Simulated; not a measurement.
# In2Ag2Se4, revPBE: a self-consistent calculation at fixed positions

Program: an electronic-structure code (development build), plane waves with its own PAW datasets. The cell is strained, with displaced atoms. It was generated, and needn't be a real material.

## Input

Lengths are in Å, energies in eV and positions fractional. Keys for the starting density, mixing and convergence are left out.

```yaml
crystal:
  lattice:
    - [0.023119, 6.219099, 0.046416]
    - [6.260442, 0.023119, 0.015149]
    - [3.127266, 3.076636, -5.866755]
  atoms:
    - { symbol: In, position: [0.571214, 0.483038, 0.003814] }
    - { symbol: In, position: [0.27136, 0.768839, 0.475326] }
    - { symbol: Ag, position: [0.028963, 0.991941, 0.026315] }
    - { symbol: Ag, position: [0.731335, 0.258263, 0.4931] }
    - { symbol: Se, position: [0.416503, 0.389921, 0.717205] }
    - { symbol: Se, position: [0.552291, 0.130483, 0.259648] }
    - { symbol: Se, position: [0.869123, 0.84874, 0.772879] }
    - { symbol: Se, position: [0.120921, 0.640231, 0.264593] }
kpoints:
  mp_grid: { grid: [3, 3, 3], shift: [0.5, 0.5, 0.5] }
magnetization:
  spin_polarized: false
scf:
  occupations: { method: fermi_dirac }
  lower_state_search: "off"
hamiltonian:
  pseudopotentials: { kind: paw }
  xc: revpbe
basis:
  ecutwfc: 420
```

## Result

- Free energy: -48294.2142 eV per cell, -6036.7768 eV per atom (its zero depends on the PAW datasets)
- Energy extrapolated to zero smearing: -48294.2138 eV per cell
- Valence electrons: 128
- k-points at the start of the run: 14
- Spin: not polarised

Electrons near each atom are the smooth valence density's integral over a sphere (radii in Å: In 1.40, Ag 1.40, Se 1.40). The spheres may overlap, only waves up to 11 Å⁻¹ are summed, and the values aren't ionic charges.

| Atom | Electrons |
|---|---|
| In 1 | 11.72 |
| In 2 | 11.58 |
| Ag 3 | 18.00 |
| Ag 4 | 18.04 |
| Se 5 | 15.06 |
| Se 6 | 15.48 |
| Se 7 | 15.07 |
| Se 8 | 15.11 |

Long-wave Fourier components of the smooth valence density, as the integral over the cell of the density times exp(-iG·r), in electrons:

| h k l | d, Å | Re | Im |
|---|---|---|---|
| 0 0 1 | 5.897 | -3.15 | -5.78 |
| 0 1 0 | 5.541 | 4.37 | -3.21 |
| 1 0 0 | 5.535 | -2.34 | 5.60 |
| 0 1 1 | 5.519 | 8.15 | 3.14 |
| 1 0 1 | 5.467 | 3.86 | -2.46 |
| 1 1 1 | 4.428 | -2.01 | -5.04 |
| 1 -1 0 | 4.396 | -0.25 | -22.8 |
| 1 1 0 | 3.565 | 41.9 | 40.3 |
| 1 -1 -1 | 3.537 | 48.3 | -50.0 |
| 1 1 2 | 3.517 | 42.8 | -53.7 |
| 1 -1 1 | 3.512 | 39.4 | 40.4 |
| 1 0 -1 | 3.346 | 19.6 | -0.32 |
| 0 1 -1 | 3.337 | 9.09 | 12.8 |
| 0 1 2 | 3.322 | -1.37 | -7.34 |

This state isn't known to be the ground state.
